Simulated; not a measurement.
# Fe2H2Cr6, r2SCAN +U: a self-consistent calculation at fixed positions

Program: an electronic-structure code (development build), plane waves with its own PAW datasets. The cell is a known structure type with other elements put in, at an estimated volume. It was generated, and needn't be a real material.

## Input

Lengths are in Å, energies in eV and positions fractional. Keys for the starting density, mixing and convergence are left out.

```yaml
crystal:
  lattice:
    - [2.653416, 4.595846, 0.0]
    - [-2.653416, 4.595846, 0.0]
    - [-2.653416, 1.531945, 4.896607]
  atoms:
    - { symbol: Fe, position: [0.3554, 0.2892, 0.0662] }
    - { symbol: Fe, position: [0.6446, 0.7108, 0.9338] }
    - { symbol: H, position: [0.14638, 0.70724, 0.43914] }
    - { symbol: H, position: [0.85362, 0.29276, 0.56086] }
    - { symbol: Cr, position: [0.56221, 0.21617, 0.73506] }
    - { symbol: Cr, position: [0.22162, 0.82715, 0.73506] }
    - { symbol: Cr, position: [0.95123, 0.48656, 0.73506] }
    - { symbol: Cr, position: [0.43779, 0.78383, 0.26494] }
    - { symbol: Cr, position: [0.77838, 0.17285, 0.26494] }
    - { symbol: Cr, position: [0.04877, 0.51344, 0.26494] }
kpoints:
  mp_grid: { grid: [4, 5, 4], shift: [0.5, 0.5, 0.0] }
magnetization:
  spin_polarized: false
scf:
  occupations: { method: fermi_dirac }
  lower_state_search: "off"
hamiltonian:
  pseudopotentials: { kind: paw }
  xc: r2scan
  hubbard:
    projectors: all-electron-ortho-atomic
    sites:
      - { species: Cr, l: d, u_eff: 1.33 }
      - { species: Fe, l: d, u_eff: 6.02 }
basis:
  ecutwfc: 500
```

## Result

- Free energy: -29266.7669 eV per cell, -2926.6767 eV per atom (its zero depends on the PAW datasets)
- Energy extrapolated to zero smearing: -29266.5794 eV per cell
- Valence electrons: 118
- k-points at the start of the run: 40
- Spin: not polarised

Electrons near each atom are the smooth valence density's integral over a sphere (radii in Å: Fe 1.40, H 0.66, Cr 1.40). The spheres may overlap, only waves up to 11 Å⁻¹ are summed, and the values aren't ionic charges.

| Atom | Electrons |
|---|---|
| Fe 1 | 16.77 |
| Fe 2 | 16.77 |
| H 3 | 0.67 |
| H 4 | 0.67 |
| Cr 5 | 13.47 |
| Cr 6 | 13.47 |
| Cr 7 | 13.47 |
| Cr 8 | 13.47 |
| Cr 9 | 13.47 |
| Cr 10 | 13.47 |

Eigenvalues of the Hubbard occupation matrices (for one spin):

- Fe 1 3d: 0.59 0.59 0.62 0.85 0.85
- Fe 2 3d: 0.59 0.59 0.62 0.85 0.85
- Cr 5 3d: 0.33 0.37 0.49 0.67 0.73
- Cr 6 3d: 0.33 0.37 0.49 0.67 0.73
- Cr 7 3d: 0.33 0.37 0.49 0.67 0.73
- Cr 8 3d: 0.33 0.37 0.49 0.67 0.73
- Cr 9 3d: 0.33 0.37 0.49 0.67 0.73
- Cr 10 3d: 0.33 0.37 0.49 0.67 0.73

Long-wave Fourier components of the smooth valence density, as its integral over the cell times exp(-iG·r), in electrons:

| h k l | d, Å | Re | Im |
|---|---|---|---|
| 0 0 1 | 4.897 | 17.5 | 0.00 |
| 1 1 0 | 4.386 | -11.1 | 0.00 |
| 0 1 1 | 4.386 | -11.1 | 0.00 |
| 1 0 0 | 4.386 | -11.1 | 0.00 |
| 1 1 1 | 3.896 | -13.7 | 0.00 |
| 0 1 0 | 3.896 | -13.7 | 0.00 |
| 1 0 -1 | 3.896 | -13.7 | 0.00 |
| 0 1 2 | 2.869 | -15.7 | 0.00 |
| 1 0 1 | 2.869 | -15.7 | 0.00 |
| 1 1 -1 | 2.869 | -15.7 | 0.00 |
| 1 2 1 | 2.653 | -1.99 | 0.00 |
| 2 1 0 | 2.653 | -1.99 | 0.00 |
| 1 -1 -1 | 2.653 | -1.99 | 0.00 |
| 0 1 -1 | 2.475 | 0.91 | 0.00 |

This state isn't known to be the ground state.
